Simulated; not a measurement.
# Mg2Pb2Te2S3, PBEsol: a self-consistent calculation at fixed positions

Program: an electronic-structure code (development build), plane waves with its own PAW datasets. The cell is a known structure type with other elements put in, then strained and with its atoms displaced. It was generated, and needn't be a real material.

## Input

Lengths are in Å, energies in eV and positions fractional. Keys for the starting density, mixing and convergence are left out.

```yaml
crystal:
  lattice:
    - [2.123793, 3.558633, 0.035804]
    - [-1.944304, 3.455004, 0.035445]
    - [0.001427, 0.16369, 16.330107]
  atoms:
    - { symbol: Mg, position: [0.987851, 0.02471, 0.202963] }
    - { symbol: Mg, position: [0.978726, 0.990723, 0.800695] }
    - { symbol: Pb, position: [0.363721, 0.364302, 0.604885] }
    - { symbol: Pb, position: [0.664436, 0.663902, 0.400178] }
    - { symbol: Te, position: [0.270502, 0.37592, 0.897676] }
    - { symbol: Te, position: [0.69973, 0.631095, 0.094771] }
    - { symbol: S, position: [0.344926, 0.288638, 0.294085] }
    - { symbol: S, position: [0.643842, 0.677805, 0.701416] }
    - { symbol: S, position: [0.063381, 0.001112, 0.512717] }
kpoints:
  mp_grid: { grid: [5, 5, 2], shift: [0.0, 0.0, 0.5] }
magnetization:
  spin_polarized: false
scf:
  occupations: { method: gaussian, width: 0.0199 }
  lower_state_search: "off"
hamiltonian:
  pseudopotentials: { kind: paw }
  xc: pbesol
basis:
  ecutwfc: 420
```

## Result

- Free energy: -43795.9947 eV per cell, -4866.2216 eV per atom (its zero depends on the PAW datasets)
- Energy extrapolated to zero smearing: -43795.9936 eV per cell
- Valence electrons: 98
- k-points at the start of the run: 25
- Spin: not polarised

Electrons near each atom are the smooth valence density's integral over a sphere (radii in Å: Mg 1.40, Pb 1.40, Te 1.40, S 1.32). The spheres may overlap, only waves up to 11 Å⁻¹ are summed, and the values aren't ionic charges.

| Atom | Electrons |
|---|---|
| Mg 1 | 8.84 |
| Mg 2 | 8.89 |
| Pb 3 | 12.00 |
| Pb 4 | 11.90 |
| Te 5 | 14.06 |
| Te 6 | 14.00 |
| S 7 | 5.26 |
| S 8 | 5.28 |
| S 9 | 5.31 |

Long-wave Fourier components of the smooth valence density, as its integral over the cell times exp(-iG·r), in electrons:

| h k l | d, Å | Re | Im |
|---|---|---|---|
| 0 0 1 | 16.328 | 0.49 | 1.31 |
| 0 0 2 | 8.164 | -2.21 | -0.54 |
| 0 0 3 | 5.442 | -10.8 | 1.02 |
| 0 0 4 | 4.082 | -22.4 | -2.01 |
| 1 0 0 | 3.596 | -0.80 | 0.56 |
| 1 0 1 | 3.519 | 21.7 | 0.97 |
| 1 0 -1 | 3.505 | -8.09 | 0.68 |
| 1 1 0 | 3.503 | -2.65 | -0.89 |
| 0 1 0 | 3.440 | -8.68 | 0.19 |
| 1 1 1 | 3.439 | -18.9 | 1.79 |
| 1 1 -1 | 3.411 | 13.7 | -1.20 |
| 0 1 1 | 3.373 | 7.45 | -2.17 |
| 0 1 -1 | 3.359 | -11.3 | 1.07 |
| 1 0 2 | 3.303 | -1.95 | 2.03 |

This state isn't known to be the ground state.
